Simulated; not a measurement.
# Cu, PBE: a self-consistent calculation at fixed positions

Program: an electronic-structure code (development build), plane waves with its own PAW datasets. The system is an isolated atom, molecule or cluster in a periodic box.

## Input

Lengths are in Å, energies in eV and positions fractional. Keys for the starting density, mixing and convergence are left out.

```yaml
crystal:
  lattice:
    - [6.223389, 0.0, 0.0]
    - [0.0, 5.958256, 0.0]
    - [0.0, 0.0, 7.388237]
  atoms:
    - { symbol: Cu, position: [0.18419, 0.916505, 0.675496] }
kpoints:
  mp_grid: { grid: [1, 1, 1], shift: [0.0, 0.0, 0.0] }
magnetization:
  spin_polarized: false
scf:
  occupations: { method: fermi_dirac }
  lower_state_search: "off"
hamiltonian:
  pseudopotentials: { kind: paw }
  xc: pbe
basis:
  ecutwfc: 420
```

## Result

- Free energy: -6621.7559 eV per cell, -6621.7559 eV per atom (its zero depends on the PAW datasets)
- Energy extrapolated to zero smearing: -6621.6691 eV per cell
- Valence electrons: 19
- k-points at the start of the run: 1
- Spin: not polarised

Electrons near each atom are the smooth valence density's integral over a sphere (radii in Å: Cu 1.40). The spheres may overlap, only waves up to 11 Å⁻¹ are summed, and the values aren't ionic charges.

| Atom | Electrons |
|---|---|
| Cu 1 | 17.85 |

Long-wave Fourier components of the smooth valence density, as its integral over the cell times exp(-iG·r), in electrons:

| h k l | d, Å | Re | Im |
|---|---|---|---|
| 0 0 1 | 7.388 | -8.12 | 16.1 |
| 1 0 0 | 6.223 | 7.08 | -16.1 |
| 0 1 0 | 5.958 | 15.1 | 8.76 |
| 1 0 1 | 4.760 | 10.7 | 13.0 |
| 1 0 -1 | 4.760 | -16.8 | 0.92 |
| 0 1 1 | 4.638 | -14.0 | 9.14 |
| 0 1 -1 | 4.638 | 0.94 | -16.7 |
| 1 1 0 | 4.304 | 13.3 | -9.72 |
| 1 -1 0 | 4.304 | -1.82 | -16.3 |
| 1 1 1 | 3.719 | 2.59 | 15.6 |
| 1 1 -1 | 3.719 | -14.1 | -7.15 |
| 1 -1 1 | 3.719 | 14.8 | 5.52 |
| 1 -1 -1 | 3.719 | -13.2 | 8.64 |
| 0 0 2 | 3.694 | -9.36 | -12.7 |

This state isn't known to be the ground state.
